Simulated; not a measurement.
# La2H2I2, a composed functional: a self-consistent calculation at fixed positions

Program: an electronic-structure code (development build), plane waves with its own PAW datasets. The cell is a known structure type with other elements put in, then strained and with its atoms displaced. It was generated, and needn't be a real material.

## Input

Lengths are in Å, energies in eV and positions fractional. Keys for the starting density, mixing and convergence are left out.

```yaml
crystal:
  lattice:
    - [4.320843, 0.066988, 0.003355]
    - [0.066988, 4.308362, -0.026311]
    - [0.006486, -0.050865, 8.157202]
  atoms:
    - { symbol: La, position: [0.012637, 0.54544, 0.202735] }
    - { symbol: La, position: [0.532782, 0.992629, 0.798662] }
    - { symbol: H, position: [0.923786, 0.959349, 0.97942] }
    - { symbol: H, position: [0.452242, 0.54307, 0.015464] }
    - { symbol: I, position: [0.055903, 0.486181, 0.74017] }
    - { symbol: I, position: [0.491587, 0.020703, 0.291589] }
kpoints:
  mp_grid: { grid: [4, 4, 3], shift: [0.0, 0.5, 0.0] }
magnetization:
  spin_polarized: false
scf:
  occupations: { method: fermi_dirac }
  lower_state_search: "off"
hamiltonian:
  pseudopotentials: { kind: paw }
  xc: { exchange: slater, correlation: lda }
basis:
  ecutwfc: 420
```

## Result

- Free energy: -26899.4607 eV per cell, -4483.2434 eV per atom (its zero depends on the PAW datasets)
- Energy extrapolated to zero smearing: -26899.3928 eV per cell
- Valence electrons: 58
- k-points at the start of the run: 24
- Spin: not polarised

Electrons near each atom are the smooth valence density's integral over a sphere (radii in Å: La 1.40, H 0.66, I 1.40). The spheres may overlap, only waves up to 11 Å⁻¹ are summed, and the values aren't ionic charges.

| Atom | Electrons |
|---|---|
| La 1 | 8.25 |
| La 2 | 8.29 |
| H 3 | 0.61 |
| H 4 | 0.59 |
| I 5 | 15.24 |
| I 6 | 15.21 |

Long-wave Fourier components of the smooth valence density, as its integral over the cell times exp(-iG·r), in electrons:

| h k l | d, Å | Re | Im |
|---|---|---|---|
| 0 0 1 | 8.157 | 2.54 | 0.51 |
| 1 0 0 | 4.319 | -0.72 | -4.19 |
| 0 1 0 | 4.307 | 0.22 | -0.19 |
| 0 0 2 | 4.078 | -31.7 | 4.84 |
| 0 1 -1 | 3.828 | -3.05 | 14.4 |
| 1 0 1 | 3.820 | 4.25 | 13.4 |
| 1 0 -1 | 3.814 | 0.42 | -11.8 |
| 0 1 1 | 3.789 | -1.39 | -11.3 |
| 1 1 0 | 3.098 | -27.0 | 6.23 |
| 1 -1 0 | 3.003 | -25.3 | 3.20 |
| 0 1 -2 | 2.980 | 0.15 | -9.74 |
| 1 0 2 | 2.968 | -1.77 | -6.70 |
| 1 0 -2 | 2.963 | 0.14 | 14.0 |
| 0 1 2 | 2.943 | 2.24 | 12.1 |

This state isn't known to be the ground state.
